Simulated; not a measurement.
# Si2Ir2La, r2SCAN: a self-consistent calculation at fixed positions

Program: an electronic-structure code (development build), plane waves with its own PAW datasets. The cell matches entry 1539359 of the Crystallography Open Database, at 1.021 times its volume per atom.

## Input

Lengths are in Å, energies in eV and positions fractional. Keys for the starting density, mixing and convergence are left out.

```yaml
crystal:
  lattice:
    - [-2.06097233, 2.06097233, 5.15897518]
    - [2.06097233, -2.06097233, 5.15897518]
    - [2.06097233, 2.06097233, -5.15897518]
  atoms:
    - { symbol: Si, position: [0.373, 0.373, 0.0] }
    - { symbol: Si, position: [0.627, 0.627, 0.0] }
    - { symbol: Ir, position: [0.75, 0.25, 0.5] }
    - { symbol: Ir, position: [0.25, 0.75, 0.5] }
    - { symbol: La, position: [0.0, 0.0, 0.0] }
kpoints:
  mp_grid: { grid: [5, 5, 6], shift: [0.5, 0.5, 0.0] }
magnetization:
  spin_polarized: false
scf:
  occupations: { method: fermi_dirac }
  lower_state_search: "off"
hamiltonian:
  pseudopotentials: { kind: paw }
  xc: r2scan
basis:
  ecutwfc: 500
```

## Result

- Free energy: -31445.8924 eV per cell, -6289.1785 eV per atom (its zero depends on the PAW datasets)
- Energy extrapolated to zero smearing: -31445.8615 eV per cell
- Valence electrons: 53
- k-points at the start of the run: 48
- Spin: not polarised

Electrons near each atom are the smooth valence density's integral over a sphere (radii in Å: Si 1.40, Ir 1.40, La 1.40). The spheres may overlap, only waves up to 11 Å⁻¹ are summed, and the values aren't ionic charges.

| Atom | Electrons |
|---|---|
| Si 1 | 3.93 |
| Si 2 | 3.93 |
| Ir 3 | 16.25 |
| Ir 4 | 16.25 |
| La 5 | 8.25 |

Long-wave Fourier components of the smooth valence density, as its integral over the cell times exp(-iG·r), in electrons:

| h k l | d, Å | Re | Im |
|---|---|---|---|
| 1 1 -1 | 5.159 | -20.8 | 0.00 |
| 0 1 0 | 3.828 | 3.12 | 0.00 |
| 0 1 -1 | 3.828 | 3.12 | 0.00 |
| 1 0 0 | 3.828 | 3.12 | 0.00 |
| 1 0 -1 | 3.828 | 3.12 | 0.00 |
| 0 0 1 | 2.915 | -13.7 | 0.00 |
| 1 -1 0 | 2.915 | -13.7 | 0.00 |
| 1 2 -2 | 2.641 | 4.12 | 0.00 |
| 1 2 -1 | 2.641 | 4.12 | 0.00 |
| 2 1 -2 | 2.641 | 4.12 | 0.00 |
| 2 1 -1 | 2.641 | 4.12 | 0.00 |
| 2 2 -2 | 2.579 | 18.3 | 0.00 |
| 2 0 -1 | 2.538 | 19.2 | 0.00 |
| 0 2 -1 | 2.538 | 19.2 | 0.00 |

This state isn't known to be the ground state.
